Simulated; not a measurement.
# Sn3IrPr, LDA: a self-consistent calculation at fixed positions

Program: an electronic-structure code (development build), plane waves with its own PAW datasets. The cell is a known structure type with other elements put in, then strained and with its atoms displaced. It was generated, and needn't be a real material.

## Input

Lengths are in Å, energies in eV and positions fractional. Keys for the starting density, mixing and convergence are left out.

```yaml
crystal:
  lattice:
    - [0.104921, 4.820812, 0.121722]
    - [4.782908, 0.104921, 0.186052]
    - [2.230387, 2.323168, -5.720666]
  atoms:
    - { symbol: Sn, position: [0.758584, 0.259849, 0.492106] }
    - { symbol: Sn, position: [0.237949, 0.765377, 0.509619] }
    - { symbol: Sn, position: [0.462975, 0.455295, 0.134757] }
    - { symbol: Ir, position: [0.641535, 0.651614, 0.670675] }
    - { symbol: Pr, position: [0.004646, 0.996112, 0.019931] }
kpoints:
  mp_grid: { grid: [4, 4, 3], shift: [0.5, 0.5, 0.0] }
magnetization:
  spin_polarized: false
scf:
  occupations: { method: fermi_dirac }
  lower_state_search: "off"
hamiltonian:
  pseudopotentials: { kind: paw }
  xc: lda
basis:
  ecutwfc: 420
```

## Result

- Free energy: -36054.9449 eV per cell, -7210.9890 eV per atom (its zero depends on the PAW datasets)
- Energy extrapolated to zero smearing: -36054.6587 eV per cell
- Valence electrons: 72
- k-points at the start of the run: 24
- Spin: not polarised

Electrons near each atom are the smooth valence density's integral over a sphere (radii in Å: Sn 1.40, Ir 1.40, Pr 1.40). The spheres may overlap, only waves up to 11 Å⁻¹ are summed, and the values aren't ionic charges.

| Atom | Electrons |
|---|---|
| Sn 1 | 12.38 |
| Sn 2 | 12.37 |
| Sn 3 | 12.30 |
| Ir 4 | 16.08 |
| Pr 5 | 10.32 |

Long-wave Fourier components of the smooth valence density, as its integral over the cell times exp(-iG·r), in electrons:

| h k l | d, Å | Re | Im |
|---|---|---|---|
| 0 0 1 | 5.857 | -12.9 | 2.90 |
| 0 1 0 | 4.536 | -9.17 | 8.14 |
| 1 0 0 | 4.527 | -8.96 | 7.70 |
| 1 0 1 | 4.381 | -5.63 | -7.44 |
| 0 1 1 | 4.308 | -7.90 | -6.88 |
| 1 1 1 | 3.460 | 8.08 | 0.06 |
| 1 -1 0 | 3.321 | 8.49 | -1.67 |
| 0 1 -1 | 3.137 | 13.2 | -5.56 |
| 1 0 -1 | 3.104 | 10.0 | -5.00 |
| 1 1 0 | 3.099 | 27.1 | -6.97 |
| 1 0 2 | 2.966 | 13.4 | 7.62 |
| 0 0 2 | 2.928 | 14.8 | -17.5 |
| 0 1 2 | 2.918 | 15.6 | 6.97 |
| 1 -1 1 | 2.913 | 20.8 | 2.36 |

This state isn't known to be the ground state.
